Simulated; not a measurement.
# O8C4H4, a composed functional: a self-consistent calculation at fixed positions

Program: an electronic-structure code (development build), plane waves with its own PAW datasets. The cell is a slab in vacuum. It was generated, and needn't be a real material.

## Input

Lengths are in Å, energies in eV and positions fractional. Keys for the starting density, mixing and convergence are left out.

```yaml
crystal:
  lattice:
    - [5.428443, 0.0, 0.0]
    - [-2.287265, 4.781185, 0.0]
    - [0.0, 0.0, 21.30903978]
  atoms:
    - { symbol: O, position: [0.186627, 0.329218, 0.60110826] }
    - { symbol: O, position: [0.323119, 0.682846, 0.45906006] }
    - { symbol: O, position: [0.826626, 0.683892, 0.54080691] }
    - { symbol: O, position: [0.68, 0.323418, 0.39980638] }
    - { symbol: O, position: [0.802277, 0.178438, 0.54164329] }
    - { symbol: O, position: [0.704882, 0.825506, 0.39889174] }
    - { symbol: O, position: [0.208691, 0.837497, 0.60025623] }
    - { symbol: O, position: [0.297922, 0.169315, 0.45921168] }
    - { symbol: C, position: [0.008416, 0.36289, 0.57178027] }
    - { symbol: C, position: [0.503788, 0.645683, 0.43049801] }
    - { symbol: C, position: [0.005274, 0.651253, 0.57010066] }
    - { symbol: C, position: [0.49788, 0.356658, 0.42849266] }
    - { symbol: H, position: [0.807817, 0.00642, 0.54156307] }
    - { symbol: H, position: [0.689691, 0.996462, 0.40157011] }
    - { symbol: H, position: [0.198546, 0.00457, 0.59972114] }
    - { symbol: H, position: [0.304155, 0.002532, 0.45708112] }
kpoints:
  mp_grid: { grid: [4, 4, 1], shift: [0.5, 0.5, 0.0] }
magnetization:
  spin_polarized: false
scf:
  occupations: { method: fermi_dirac }
  lower_state_search: "off"
hamiltonian:
  pseudopotentials: { kind: paw }
  xc: { exchange: slater, correlation: lda }
efield:
  axis: 3
  dipole_correction: true
  amplitude: -0.068
basis:
  ecutwfc: 420
```

## Result

- Free energy: -5471.3535 eV per cell, -341.9596 eV per atom (its zero depends on the PAW datasets)
- Energy extrapolated to zero smearing: -5471.3535 eV per cell
- Valence electrons: 68
- k-points at the start of the run: 8
- Spin: not polarised

Electrons near each atom are the smooth valence density's integral over a sphere (radii in Å: O 0.95, C 1.06, H 0.66). The spheres may overlap, only waves up to 11 Å⁻¹ are summed, and the values aren't ionic charges.

| Atom | Electrons |
|---|---|
| O 1 | 5.93 |
| O 2 | 5.92 |
| O 3 | 5.94 |
| O 4 | 5.91 |
| O 5 | 6.11 |
| O 6 | 6.09 |
| O 7 | 6.12 |
| O 8 | 6.14 |
| C 9 | 5.59 |
| C 10 | 5.59 |
| C 11 | 5.61 |
| C 12 | 5.59 |
| H 13 | 1.16 |
| H 14 | 1.10 |
| H 15 | 1.21 |
| H 16 | 1.24 |

Long-wave Fourier components of the smooth valence density, as its integral over the cell times exp(-iG·r), in electrons:

| h k l | d, Å | Re | Im |
|---|---|---|---|
| 0 0 1 | 21.309 | -60.0 | 0.06 |
| 0 0 2 | 10.655 | 39.1 | -0.08 |
| 0 0 3 | 7.103 | -13.0 | 0.06 |
| 0 0 4 | 5.327 | -9.68 | 0.00 |
| 1 0 0 | 4.897 | -0.11 | -0.48 |
| 0 1 0 | 4.781 | -3.87 | 0.26 |
| 1 0 1 | 4.772 | 7.60 | 12.2 |
| 1 0 -1 | 4.772 | -7.47 | -11.3 |
| 0 1 1 | 4.665 | 3.59 | -0.25 |
| 0 1 -1 | 4.665 | 3.34 | -0.30 |
| 1 -1 0 | 4.537 | 0.13 | -0.38 |
| 1 0 2 | 4.449 | -10.1 | -20.4 |
| 1 0 -2 | 4.449 | 10.3 | 19.8 |
| 1 -1 1 | 4.437 | -0.16 | -3.01 |

This state isn't known to be the ground state.
